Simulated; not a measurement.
# AlAg2, PBE: a self-consistent calculation at fixed positions

Program: an electronic-structure code (development build), plane waves with its own PAW datasets. The cell is a crystal's, with a point defect. It was generated, and needn't be a real material.

## Input

Lengths are in Å, energies in eV and positions fractional. Keys for the starting density, mixing and convergence are left out.

```yaml
crystal:
  lattice:
    - [-0.074508, 3.177753, 3.147462]
    - [3.112881, -0.008032, 3.080987]
    - [3.210441, 3.208837, -0.105592]
  atoms:
    - { symbol: Al, position: [0.209239, 0.23353, 0.322708] }
    - { symbol: Ag, position: [0.573566, 0.472823, 0.488237] }
    - { symbol: Ag, position: [0.992867, 0.996375, 0.018235] }
kpoints:
  mp_grid: { grid: [5, 5, 5], shift: [0.5, 0.5, 0.0] }
magnetization:
  spin_polarized: false
scf:
  occupations: { method: fermi_dirac }
  lower_state_search: "off"
hamiltonian:
  pseudopotentials: { kind: paw }
  xc: pbe
basis:
  ecutwfc: 420
```

## Result

- Free energy: -15717.9589 eV per cell, -5239.3196 eV per atom (its zero depends on the PAW datasets)
- Energy extrapolated to zero smearing: -15717.9449 eV per cell
- Valence electrons: 41
- k-points at the start of the run: 63
- Spin: not polarised

Electrons near each atom are the smooth valence density's integral over a sphere (radii in Å: Al 1.40, Ag 1.40). The spheres may overlap, only waves up to 11 Å⁻¹ are summed, and the values aren't ionic charges.

| Atom | Electrons |
|---|---|
| Al 1 | 2.07 |
| Ag 2 | 18.08 |
| Ag 3 | 18.03 |

Long-wave Fourier components of the smooth valence density, as its integral over the cell times exp(-iG·r), in electrons:

| h k l | d, Å | Re | Im |
|---|---|---|---|
| 0 0 1 | 3.771 | -0.49 | -3.58 |
| 1 0 0 | 3.722 | 1.78 | 6.21 |
| 0 1 0 | 3.619 | 0.29 | -2.94 |
| 1 1 1 | 3.607 | 0.40 | 3.23 |
| 1 0 1 | 3.197 | 24.7 | -5.80 |
| 0 1 1 | 3.195 | 25.3 | 2.25 |
| 1 1 0 | 3.163 | 25.0 | -3.15 |
| 1 0 -1 | 2.311 | 18.3 | -3.51 |
| 1 1 2 | 2.268 | 19.3 | -2.97 |
| 0 1 -1 | 2.262 | 19.3 | 2.28 |
| 1 -1 0 | 2.252 | 17.4 | -5.51 |
| 2 1 1 | 2.235 | 17.0 | -6.05 |
| 1 2 1 | 2.190 | 18.7 | -0.66 |
| 0 1 2 | 1.960 | 0.18 | -4.35 |

This state isn't known to be the ground state.
